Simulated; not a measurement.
# NiCl2, a composed functional: a self-consistent calculation at fixed positions

Program: an electronic-structure code (development build), plane waves with its own PAW datasets. The cell matches entry 5910127 of the Crystallography Open Database, at 1.038 times its volume per atom.

## Input

Lengths are in Å, energies in eV and positions fractional. Keys for the starting density, mixing and convergence are left out.

```yaml
crystal:
  lattice:
    - [6.20654561, 0.0, 0.0]
    - [5.1695665, 3.43464969, 0.0]
    - [5.18390332, 1.56511261, 3.03294546]
  atoms:
    - { symbol: Ni, position: [0.0, 0.0, 0.0], spin: 2.0 }
    - { symbol: Cl, position: [0.25, 0.25, 0.25] }
    - { symbol: Cl, position: [0.75, 0.75, 0.75] }
kpoints:
  mp_grid: { grid: [4, 4, 4], shift: [0, 0, 0] }
magnetization:
  spin_polarized: true
scf:
  occupations: { method: gaussian, width: 0.0522 }
hamiltonian:
  pseudopotentials: { kind: paw }
  xc:
    exchange: pbe
    correlation: pbe
    exx: [{ coeff: 0.195, omega: 0.872 }, { coeff: 0.034 }]
basis:
  ecutwfc: 420
```

## Result

The hybrid ran on the mesh above. Its free energy and density were then corrected to a 6×6×6 mesh, by adding the change that a PBE run showed between the two meshes.

- Free energy: -8000.7122 eV per cell, -2666.9041 eV per atom (its zero depends on the PAW datasets)
- Valence electrons: 32
- k-points at the start of the run: 24
- Spin: collinear
- Total spin moment of the cell: about 2.0 μB

Electrons near each atom are the smooth valence density's integral over a sphere (radii in Å: Ni 1.38, Cl 1.28). The spheres may overlap, only waves up to 11 Å⁻¹ are summed, and the values aren't ionic charges. The spin moments are the program's own, from other spheres that don't overlap.

| Atom | Electrons | Spin moment, μB |
|---|---|---|
| Ni 1 | 16.95 | 1.65 |
| Cl 2 | 6.19 | 0.16 |
| Cl 3 | 6.19 | 0.16 |

Long-wave Fourier components of the smooth valence density, as the integral over the cell of the density times exp(-iG·r), in electrons:

| h k l | d, Å | Re | Im |
|---|---|---|---|
| 1 1 1 | 5.854 | 16.3 | 0.00 |
| 1 0 0 | 3.052 | 13.5 | 0.00 |
| 0 1 0 | 3.052 | 13.5 | 0.00 |
| 0 0 1 | 3.033 | 13.5 | 0.00 |
| 2 2 2 | 2.927 | 6.57 | 0.00 |
| 1 0 1 | 2.924 | 6.54 | 0.00 |
| 0 1 1 | 2.924 | 6.54 | 0.00 |
| 1 1 0 | 2.904 | 6.57 | 0.00 |
| 2 1 1 | 2.531 | 17.5 | 0.00 |
| 1 2 1 | 2.531 | 17.5 | 0.00 |
| 1 1 2 | 2.522 | 17.4 | 0.00 |
| 2 1 2 | 2.325 | 11.6 | 0.00 |
| 1 2 2 | 2.325 | 11.6 | 0.00 |
| 2 2 1 | 2.313 | 11.6 | 0.00 |

This state isn't known to be the ground state. The atoms' spin moments are those before the correction to the finer mesh.
